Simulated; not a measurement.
# GaHSnBa, a composed functional: a self-consistent calculation at fixed positions

Program: an electronic-structure code (development build), plane waves with its own PAW datasets. The cell matches entry 4124025 of the Crystallography Open Database, at 0.968 times its volume per atom.

## Input

Lengths are in Å, energies in eV and positions fractional. Keys for the starting density, mixing and convergence are left out.

```yaml
crystal:
  lattice:
    - [4.54112025, 0.0, 0.0]
    - [-2.27056013, 3.93272645, 0.0]
    - [0.0, 0.0, 5.36628396]
  atoms:
    - { symbol: Ga, position: [0.6667, 0.3333, 0.5877] }
    - { symbol: H, position: [0.6667, 0.3333, 0.9092] }
    - { symbol: Sn, position: [0.3333, 0.6667, 0.4594] }
    - { symbol: Ba, position: [0.0, 0.0, 0.0] }
kpoints:
  mp_grid: { grid: [5, 5, 4], shift: [0.0, 0.0, 0.0] }
magnetization:
  spin_polarized: false
scf:
  occupations: { method: gaussian, width: 0.0246 }
  lower_state_search: "off"
hamiltonian:
  pseudopotentials: { kind: paw }
  xc: { exchange: r2scan, correlation: pbe }
basis:
  ecutwfc: 500
```

## Result

- Free energy: -15810.4253 eV per cell, -3952.6063 eV per atom (its zero depends on the PAW datasets)
- Energy extrapolated to zero smearing: -15810.4253 eV per cell
- Valence electrons: 38
- k-points at the start of the run: 33
- Spin: not polarised

Electrons near each atom are the smooth valence density's integral over a sphere (radii in Å: Ga 1.40, H 0.66, Sn 1.40, Ba 1.40). The spheres may overlap, only waves up to 11 Å⁻¹ are summed, and the values aren't ionic charges.

| Atom | Electrons |
|---|---|
| Ga 1 | 12.12 |
| H 2 | 0.68 |
| Sn 3 | 12.37 |
| Ba 4 | 7.36 |

Long-wave Fourier components of the smooth valence density, as its integral over the cell times exp(-iG·r), in electrons:

| h k l | d, Å | Re | Im |
|---|---|---|---|
| 0 0 1 | 5.366 | -13.4 | 3.51 |
| 0 1 0 | 3.933 | -5.59 | -0.96 |
| 1 0 0 | 3.933 | -5.59 | 0.96 |
| 1 -1 0 | 3.933 | -5.60 | -0.96 |
| 0 1 1 | 3.172 | 18.1 | -2.36 |
| 0 1 -1 | 3.172 | 5.03 | 0.72 |
| 1 0 1 | 3.172 | 5.03 | -0.72 |
| 1 0 -1 | 3.172 | 18.1 | 2.36 |
| 1 -1 1 | 3.172 | 18.1 | -2.36 |
| 1 -1 -1 | 3.172 | 5.04 | 0.72 |
| 0 0 2 | 2.683 | 13.2 | -3.45 |
| 1 1 0 | 2.271 | 15.9 | 0.00 |
| 1 -2 0 | 2.271 | 15.9 | 0.00 |
| 2 -1 0 | 2.271 | 15.9 | 0.00 |

This state isn't known to be the ground state.
